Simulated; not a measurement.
# O8Cl4Li4, a composed functional: a self-consistent calculation at fixed positions

Program: an electronic-structure code (development build), plane waves with its own PAW datasets. The cell is a known structure type with other elements put in, then strained and with its atoms displaced. It was generated, and needn't be a real material.

## Input

Lengths are in Å, energies in eV and positions fractional. Keys for the starting density, mixing and convergence are left out.

```yaml
crystal:
  lattice:
    - [0.034921, -0.004154, 4.851209]
    - [0.002037, -5.048493, 0.00433]
    - [8.70591, 2.522795, -2.364711]
  atoms:
    - { symbol: O, position: [0.10076, 0.325252, 0.17977] }
    - { symbol: O, position: [0.905985, 0.681608, 0.826121] }
    - { symbol: O, position: [0.595989, 0.861008, 0.17226] }
    - { symbol: O, position: [0.411063, 0.140027, 0.828679] }
    - { symbol: O, position: [0.207134, 0.942516, 0.419276] }
    - { symbol: O, position: [0.783763, 0.047876, 0.581263] }
    - { symbol: O, position: [0.718737, 0.479992, 0.429843] }
    - { symbol: O, position: [0.295357, 0.533117, 0.575028] }
    - { symbol: Cl, position: [0.079211, 0.869037, 0.170437] }
    - { symbol: Cl, position: [0.90299, 0.135345, 0.816732] }
    - { symbol: Cl, position: [0.592284, 0.314867, 0.17845] }
    - { symbol: Cl, position: [0.40165, 0.681198, 0.825705] }
    - { symbol: Li, position: [0.515852, 0.240716, 0.507675] }
    - { symbol: Li, position: [0.006857, 0.74362, 0.506485] }
    - { symbol: Li, position: [0.496154, 0.748277, 0.496467] }
    - { symbol: Li, position: [0.017197, 0.258698, 0.501266] }
kpoints:
  mp_grid: { grid: [4, 4, 2], shift: [0.0, 0.0, 0.5] }
magnetization:
  spin_polarized: false
scf:
  occupations: { method: fermi_dirac }
  lower_state_search: "off"
hamiltonian:
  pseudopotentials: { kind: paw }
  xc: { exchange: r2scan, correlation: pbe }
basis:
  ecutwfc: 500
```

## Result

- Free energy: -9677.1874 eV per cell, -604.8242 eV per atom (its zero depends on the PAW datasets)
- Energy extrapolated to zero smearing: -9676.9829 eV per cell
- Valence electrons: 88
- k-points at the start of the run: 16
- Spin: not polarised

Electrons near each atom are the smooth valence density's integral over a sphere (radii in Å: O 0.95, Cl 1.28, Li 1.40). The spheres may overlap, only waves up to 11 Å⁻¹ are summed, and the values aren't ionic charges.

| Atom | Electrons |
|---|---|
| O 1 | 5.22 |
| O 2 | 5.23 |
| O 3 | 5.22 |
| O 4 | 5.23 |
| O 5 | 5.52 |
| O 6 | 5.53 |
| O 7 | 5.53 |
| O 8 | 5.54 |
| Cl 9 | 5.79 |
| Cl 10 | 5.82 |
| Cl 11 | 5.79 |
| Cl 12 | 5.79 |
| Li 13 | 4.32 |
| Li 14 | 4.42 |
| Li 15 | 4.51 |
| Li 16 | 4.15 |

Long-wave Fourier components of the smooth valence density, as its integral over the cell times exp(-iG·r), in electrons:

| h k l | d, Å | Re | Im |
|---|---|---|---|
| 0 0 1 | 8.724 | -9.65 | 0.40 |
| 0 1 0 | 4.851 | 4.19 | 0.73 |
| 0 1 -1 | 4.848 | 5.02 | -0.26 |
| 1 0 0 | 4.691 | 0.01 | 0.30 |
| 1 0 -1 | 4.656 | 0.29 | 0.33 |
| 0 0 2 | 4.362 | -2.55 | -0.56 |
| 0 1 1 | 3.814 | 1.14 | -0.13 |
| 0 1 -2 | 3.811 | 0.14 | 1.60 |
| 1 0 1 | 3.752 | -0.64 | -0.39 |
| 1 0 -2 | 3.699 | -1.53 | -0.36 |
| 1 1 -1 | 3.501 | -0.48 | -0.03 |
| 1 -1 0 | 3.495 | -0.12 | 0.07 |
| 1 1 0 | 3.261 | 5.05 | 1.04 |
| 1 -1 1 | 3.255 | -4.49 | -0.86 |

This state isn't known to be the ground state.
